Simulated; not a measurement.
# NC2H5, revPBE: a self-consistent calculation at fixed positions

Program: an electronic-structure code (development build), plane waves with its own PAW datasets. The system is an isolated atom, molecule or cluster in a periodic box.

## Input

Lengths are in Å, energies in eV and positions fractional. Keys for the starting density, mixing and convergence are left out.

```yaml
crystal:
  lattice:
    - [12.301572, 0.0, 0.0]
    - [0.0, 13.499252, 0.0]
    - [0.0, 0.0, 14.159251]
  atoms:
    - { symbol: "N", position: [0.446439086, 0.483112091, 0.399875816] }
    - { symbol: C, position: [0.449227038, 0.463060994, 0.485443363] }
    - { symbol: C, position: [0.48771483, 0.53460901, 0.56347805] }
    - { symbol: H, position: [0.474830122, 0.549513938, 0.372747456] }
    - { symbol: H, position: [0.429036602, 0.390971666, 0.513992446] }
    - { symbol: H, position: [0.438007821, 0.53075407, 0.627252544] }
    - { symbol: H, position: [0.570963398, 0.52590227, 0.585585086] }
    - { symbol: H, position: [0.469669331, 0.609028334, 0.528641947] }
kpoints:
  mp_grid: { grid: [1, 1, 1], shift: [0.0, 0.0, 0.0] }
magnetization:
  spin_polarized: false
scf:
  occupations: { method: fermi_dirac }
  lower_state_search: "off"
hamiltonian:
  pseudopotentials: { kind: paw }
  xc: revpbe
basis:
  ecutwfc: 420
```

## Result

- Free energy: -969.1780 eV per cell, -121.1473 eV per atom (its zero depends on the PAW datasets)
- Energy extrapolated to zero smearing: -969.1780 eV per cell
- Valence electrons: 18
- k-points at the start of the run: 1
- Spin: not polarised

Electrons near each atom are the smooth valence density's integral over a sphere (radii in Å: N 1.02, C 1.06, H 0.66). The spheres may overlap, only waves up to 11 Å⁻¹ are summed, and the values aren't ionic charges.

| Atom | Electrons |
|---|---|
| N 1 | 5.43 |
| C 2 | 4.87 |
| C 3 | 4.58 |
| H 4 | 0.93 |
| H 5 | 0.89 |
| H 6 | 0.88 |
| H 7 | 0.89 |
| H 8 | 0.82 |

Long-wave Fourier components of the smooth valence density, as its integral over the cell times exp(-iG·r), in electrons:

| h k l | d, Å | Re | Im |
|---|---|---|---|
| 0 0 1 | 14.159 | -15.6 | -1.09 |
| 0 1 0 | 13.499 | -16.8 | -0.02 |
| 1 0 0 | 12.302 | -16.7 | -3.88 |
| 0 1 1 | 9.770 | 13.6 | 1.22 |
| 0 1 -1 | 9.770 | 15.4 | -1.02 |
| 1 0 1 | 9.286 | 13.4 | 4.30 |
| 1 0 -1 | 9.286 | 15.4 | 2.37 |
| 1 1 0 | 9.092 | 15.1 | 3.53 |
| 1 -1 0 | 9.092 | 16.1 | 3.69 |
| 1 1 1 | 7.651 | -11.2 | -3.94 |
| 1 1 -1 | 7.651 | -14.8 | -2.26 |
| 1 -1 1 | 7.651 | -13.8 | -4.23 |
| 1 -1 -1 | 7.651 | -14.1 | -1.93 |
| 0 0 2 | 7.080 | 9.56 | 1.31 |

This state isn't known to be the ground state.
